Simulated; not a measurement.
# Co5Dy, r2SCAN +U: a self-consistent calculation at fixed positions

Program: an electronic-structure code (development build), plane waves with its own PAW datasets. The cell is strained, with displaced atoms. It was generated, and needn't be a real material.

## Input

Lengths are in Å, energies in eV and positions fractional. Keys for the starting density, mixing and convergence are left out.

```yaml
crystal:
  lattice:
    - [2.339999, 4.178065, 0.018839]
    - [-2.482805, 4.260514, 0.061423]
    - [-0.034475, 0.037516, 3.792847]
  atoms:
    - { symbol: Co, position: [0.332565, 0.334699, 0.988472] }
    - { symbol: Co, position: [0.674331, 0.672834, 0.009568] }
    - { symbol: Co, position: [0.481204, 0.5045, 0.512071] }
    - { symbol: Co, position: [0.507957, 0.986824, 0.489127] }
    - { symbol: Co, position: [0.973956, 0.511293, 0.497203] }
    - { symbol: Dy, position: [0.997457, 0.006304, 0.984063] }
kpoints:
  mp_grid: { grid: [4, 4, 5], shift: [0.5, 0.0, 0.0] }
magnetization:
  spin_polarized: true
scf:
  occupations: { method: fermi_dirac }
hamiltonian:
  pseudopotentials: { kind: paw }
  xc: r2scan
  hubbard:
    projectors: all-electron-ortho-atomic
    sites:
      - { species: Co, l: d, u_eff: 6.43 }
      - { species: Dy, l: f, u_eff: 3.14 }
basis:
  ecutwfc: 500
```

## Result

- Free energy: -36262.4990 eV per cell, -6043.7498 eV per atom (its zero depends on the PAW datasets)
- Energy extrapolated to zero smearing: -36262.4577 eV per cell
- Valence electrons: 105
- k-points at the start of the run: 40
- Spin: collinear
- Total spin moment of the cell: about 3.8 μB

Electrons near each atom are the smooth valence density's integral over a sphere (radii in Å: Co 1.39, Dy 1.40). The spheres may overlap, only waves up to 11 Å⁻¹ are summed, and the values aren't ionic charges. The spin moments are the program's own, from other spheres that don't overlap.

| Atom | Electrons | Spin moment, μB |
|---|---|---|
| Co 1 | 17.08 | 1.82 |
| Co 2 | 17.21 | 1.81 |
| Co 3 | 17.08 | 1.85 |
| Co 4 | 17.10 | 1.84 |
| Co 5 | 17.17 | 1.81 |
| Dy 6 | 17.94 | -5.26 |

Long-wave Fourier components of the smooth valence density, as its integral over the cell times exp(-iG·r), in electrons:

| h k l | d, Å | Re | Im |
|---|---|---|---|
| 0 1 0 | 4.247 | -13.2 | 2.37 |
| 1 1 0 | 4.217 | -14.6 | -0.17 |
| 1 0 0 | 4.125 | -13.0 | 1.91 |
| 0 0 1 | 3.792 | 0.51 | 1.49 |
| 0 1 1 | 2.864 | 13.9 | -2.89 |
| 1 1 1 | 2.846 | 9.61 | 3.92 |
| 1 0 -1 | 2.800 | 10.8 | -1.50 |
| 0 1 -1 | 2.794 | 10.6 | -1.92 |
| 1 1 -1 | 2.793 | 12.4 | -2.39 |
| 1 0 1 | 2.784 | 13.9 | 0.06 |
| 1 2 0 | 2.465 | 21.9 | -3.97 |
| 1 -1 0 | 2.410 | 21.7 | 1.13 |
| 2 1 0 | 2.393 | 21.8 | -6.83 |
| 0 2 0 | 2.123 | 28.5 | -0.56 |

This state isn't known to be the ground state. An open f shell has many self-consistent states, and a run often ends in a higher one.
